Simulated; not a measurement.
# K3F9Co3, PBE: a self-consistent calculation at fixed positions

Program: an electronic-structure code (development build), plane waves with its own PAW datasets. The cell is a slab in vacuum. It was generated, and needn't be a real material.

## Input

Lengths are in Å, energies in eV and positions fractional. Keys for the starting density, mixing and convergence are left out.

```yaml
crystal:
  lattice:
    - [4.093722, 0.0, 0.0]
    - [0.000126, -4.125922, 0.0]
    - [0.0, 0.0, 22.691524]
  atoms:
    - { symbol: K, position: [0.010347, 0.025839, 0.052717] }
    - { symbol: K, position: [0.976787, 0.986699, 0.226342] }
    - { symbol: K, position: [0.954555, 0.989134, 0.403248] }
    - { symbol: F, position: [0.451895, 0.987633, 0.133415] }
    - { symbol: F, position: [0.486208, 0.021942, 0.315592] }
    - { symbol: F, position: [0.4765, 0.979378, 0.485113] }
    - { symbol: F, position: [0.999177, 0.452734, 0.142245] }
    - { symbol: F, position: [0.951919, 0.52448, 0.308252] }
    - { symbol: F, position: [0.978919, 0.475163, 0.487306] }
    - { symbol: F, position: [0.527682, 0.457309, 0.034651] }
    - { symbol: F, position: [0.542641, 0.46346, 0.22168] }
    - { symbol: F, position: [0.460946, 0.441226, 0.392547] }
    - { symbol: Co, position: [0.497436, 0.464244, 0.131594] }
    - { symbol: Co, position: [0.468471, 0.508904, 0.310432] }
    - { symbol: Co, position: [0.475733, 0.48137, 0.488086] }
kpoints:
  mp_grid: { grid: [5, 4, 1], shift: [0.5, 0.5, 0.0] }
magnetization:
  spin_polarized: false
scf:
  occupations: { method: fermi_dirac }
  lower_state_search: "off"
hamiltonian:
  pseudopotentials: { kind: paw }
  xc: pbe
basis:
  ecutwfc: 420
```

## Result

- Free energy: -27270.5315 eV per cell, -1818.0354 eV per atom (its zero depends on the PAW datasets)
- Energy extrapolated to zero smearing: -27270.2642 eV per cell
- Valence electrons: 141
- k-points at the start of the run: 10
- Spin: not polarised

Electrons near each atom are the smooth valence density's integral over a sphere (radii in Å: K 1.40, F 0.96, Co 1.39). The spheres may overlap, only waves up to 11 Å⁻¹ are summed, and the values aren't ionic charges.

| Atom | Electrons |
|---|---|
| K 1 | 7.84 |
| K 2 | 7.85 |
| K 3 | 7.83 |
| F 4 | 6.69 |
| F 5 | 6.69 |
| F 6 | 6.67 |
| F 7 | 6.69 |
| F 8 | 6.69 |
| F 9 | 6.67 |
| F 10 | 6.63 |
| F 11 | 6.69 |
| F 12 | 6.70 |
| Co 13 | 16.41 |
| Co 14 | 16.71 |
| Co 15 | 16.21 |

Long-wave Fourier components of the smooth valence density, as its integral over the cell times exp(-iG·r), in electrons:

| h k l | d, Å | Re | Im |
|---|---|---|---|
| 0 0 1 | 22.692 | -16.8 | -83.5 |
| 0 0 2 | 11.346 | 7.41 | -2.52 |
| 0 0 3 | 7.564 | -18.1 | -23.5 |
| 0 0 4 | 5.673 | 6.13 | -8.92 |
| 0 0 5 | 4.538 | -38.4 | 1.95 |
| 0 1 0 | 4.126 | -40.4 | -10.8 |
| 1 0 0 | 4.094 | -41.2 | -2.19 |
| 0 1 1 | 4.059 | 3.64 | 20.3 |
| 0 1 -1 | 4.059 | 14.4 | -25.9 |
| 1 0 1 | 4.029 | 8.70 | 25.4 |
| 1 0 -1 | 4.029 | 9.35 | -20.9 |
| 0 1 2 | 3.877 | -6.00 | -2.31 |
| 0 1 -2 | 3.877 | 3.05 | -4.97 |
| 1 0 2 | 3.851 | -3.39 | -2.12 |

This state isn't known to be the ground state.
